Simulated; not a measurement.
# Pb4Mg4Ba2, PBEsol: a self-consistent calculation at fixed positions

Program: an electronic-structure code (development build), plane waves with its own PAW datasets. The cell is strained, with displaced atoms. It was generated, and needn't be a real material.

## Input

Lengths are in Å, energies in eV and positions fractional. Keys for the starting density, mixing and convergence are left out.

```yaml
crystal:
  lattice:
    - [4.924142, 0.029102, 0.104034]
    - [0.029102, 4.78858, -0.057213]
    - [0.25197, -0.138569, 11.800432]
  atoms:
    - { symbol: Pb, position: [0.015055, 0.473032, 0.87025] }
    - { symbol: Pb, position: [0.482171, 0.977868, 0.136125] }
    - { symbol: Mg, position: [0.977317, 0.997077, 0.017884] }
    - { symbol: Mg, position: [0.523188, 0.527328, 0.982198] }
    - { symbol: Mg, position: [0.983234, 0.495988, 0.628349] }
    - { symbol: Mg, position: [0.486827, 0.011074, 0.368109] }
    - { symbol: Ba, position: [0.958196, 0.552673, 0.241773] }
    - { symbol: Ba, position: [0.452295, 0.019778, 0.749024] }
    - { symbol: Pb, position: [0.958468, 0.988814, 0.477429] }
    - { symbol: Pb, position: [0.450639, 0.518423, 0.488635] }
kpoints:
  mp_grid: { grid: [4, 4, 2], shift: [0.5, 0.5, 0.5] }
magnetization:
  spin_polarized: false
scf:
  occupations: { method: gaussian, width: 0.1099 }
  lower_state_search: "off"
hamiltonian:
  pseudopotentials: { kind: paw }
  xc: pbesol
basis:
  ecutwfc: 420
```

## Result

- Free energy: -66396.2701 eV per cell, -6639.6270 eV per atom (its zero depends on the PAW datasets)
- Energy extrapolated to zero smearing: -66396.2568 eV per cell
- Valence electrons: 116
- k-points at the start of the run: 16
- Spin: not polarised

Electrons near each atom are the smooth valence density's integral over a sphere (radii in Å: Pb 1.40, Mg 1.40, Ba 1.40). The spheres may overlap, only waves up to 11 Å⁻¹ are summed, and the values aren't ionic charges.

| Atom | Electrons |
|---|---|
| Pb 1 | 12.27 |
| Pb 2 | 12.29 |
| Mg 3 | 8.97 |
| Mg 4 | 8.99 |
| Mg 5 | 8.96 |
| Mg 6 | 9.16 |
| Ba 7 | 7.40 |
| Ba 8 | 7.38 |
| Pb 9 | 12.19 |
| Pb 10 | 12.19 |

Long-wave Fourier components of the smooth valence density, as its integral over the cell times exp(-iG·r), in electrons:

| h k l | d, Å | Re | Im |
|---|---|---|---|
| 0 0 1 | 11.790 | -2.18 | -3.36 |
| 0 0 2 | 5.895 | 22.1 | 4.15 |
| 1 0 0 | 4.920 | 0.23 | -0.36 |
| 0 1 0 | 4.787 | 0.50 | 3.72 |
| 1 0 1 | 4.611 | 2.67 | 15.0 |
| 1 0 -1 | 4.473 | -1.65 | -12.2 |
| 0 1 -1 | 4.473 | -5.09 | 18.5 |
| 0 1 1 | 4.399 | 4.42 | -18.4 |
| 0 0 3 | 3.930 | -6.89 | -4.63 |
| 1 0 2 | 3.859 | 2.06 | 2.63 |
| 0 1 -2 | 3.761 | -4.15 | 6.60 |
| 1 0 -2 | 3.701 | -0.23 | 1.89 |
| 0 1 2 | 3.673 | 1.28 | -2.19 |
| 1 1 0 | 3.453 | -9.17 | -0.97 |

This state isn't known to be the ground state.
